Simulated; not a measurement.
# La3Br3Ga, PBE: a self-consistent calculation at fixed positions

Program: an electronic-structure code (development build), plane waves with its own PAW datasets. The cell is disordered. It was generated, and needn't be a real material.

## Input

Lengths are in Å, energies in eV and positions fractional. Keys for the starting density, mixing and convergence are left out.

```yaml
crystal:
  lattice:
    - [5.952469, -0.207202, -0.336609]
    - [-0.450034, 6.057818, -0.103278]
    - [-1.282611, 0.83145, 6.622519]
  atoms:
    - { symbol: La, position: [0.339627, 0.578392, 0.155869] }
    - { symbol: La, position: [0.959323, 0.000708, 0.832593] }
    - { symbol: La, position: [0.364434, 0.039087, 0.484285] }
    - { symbol: Br, position: [0.814574, 0.905724, 0.26921] }
    - { symbol: Br, position: [0.891738, 0.335523, 0.355506] }
    - { symbol: Br, position: [0.690658, 0.376567, 0.949342] }
    - { symbol: Ga, position: [0.17257, 0.551527, 0.664119] }
kpoints:
  mp_grid: { grid: [3, 3, 3], shift: [0.0, 0.5, 0.5] }
magnetization:
  spin_polarized: false
scf:
  occupations: { method: fermi_dirac, width: 0.0634 }
  lower_state_search: "off"
hamiltonian:
  pseudopotentials: { kind: paw }
  xc: pbe
basis:
  ecutwfc: 420
```

## Result

- Free energy: -30885.8247 eV per cell, -4412.2607 eV per atom (its zero depends on the PAW datasets)
- Energy extrapolated to zero smearing: -30885.7703 eV per cell
- Valence electrons: 67
- k-points at the start of the run: 14
- Spin: not polarised

Electrons near each atom are the smooth valence density's integral over a sphere (radii in Å: La 1.40, Br 1.40, Ga 1.40). The spheres may overlap, only waves up to 11 Å⁻¹ are summed, and the values aren't ionic charges.

| Atom | Electrons |
|---|---|
| La 1 | 8.15 |
| La 2 | 8.15 |
| La 3 | 8.18 |
| Br 4 | 6.12 |
| Br 5 | 6.15 |
| Br 6 | 6.08 |
| Ga 7 | 11.78 |

Long-wave Fourier components of the smooth valence density, as its integral over the cell times exp(-iG·r), in electrons:

| h k l | d, Å | Re | Im |
|---|---|---|---|
| 0 0 1 | 6.554 | -4.30 | 1.21 |
| 0 1 0 | 6.012 | -4.45 | -0.07 |
| 1 0 0 | 5.761 | 8.00 | -7.47 |
| 1 0 -1 | 4.950 | -8.15 | 1.48 |
| 0 1 1 | 4.660 | -3.32 | -1.39 |
| 1 -1 0 | 4.339 | -6.37 | 9.44 |
| 0 1 -1 | 4.232 | -2.64 | 2.65 |
| 1 -1 -1 | 4.120 | 8.51 | 3.23 |
| 1 1 0 | 4.001 | 8.04 | 9.38 |
| 1 0 1 | 3.893 | 5.45 | 15.7 |
| 1 1 -1 | 3.579 | 19.4 | -0.78 |
| 0 0 2 | 3.277 | -5.43 | -1.72 |
| 1 1 1 | 3.271 | 5.11 | 0.82 |
| 1 -1 1 | 3.264 | 8.51 | -3.13 |

This state isn't known to be the ground state.
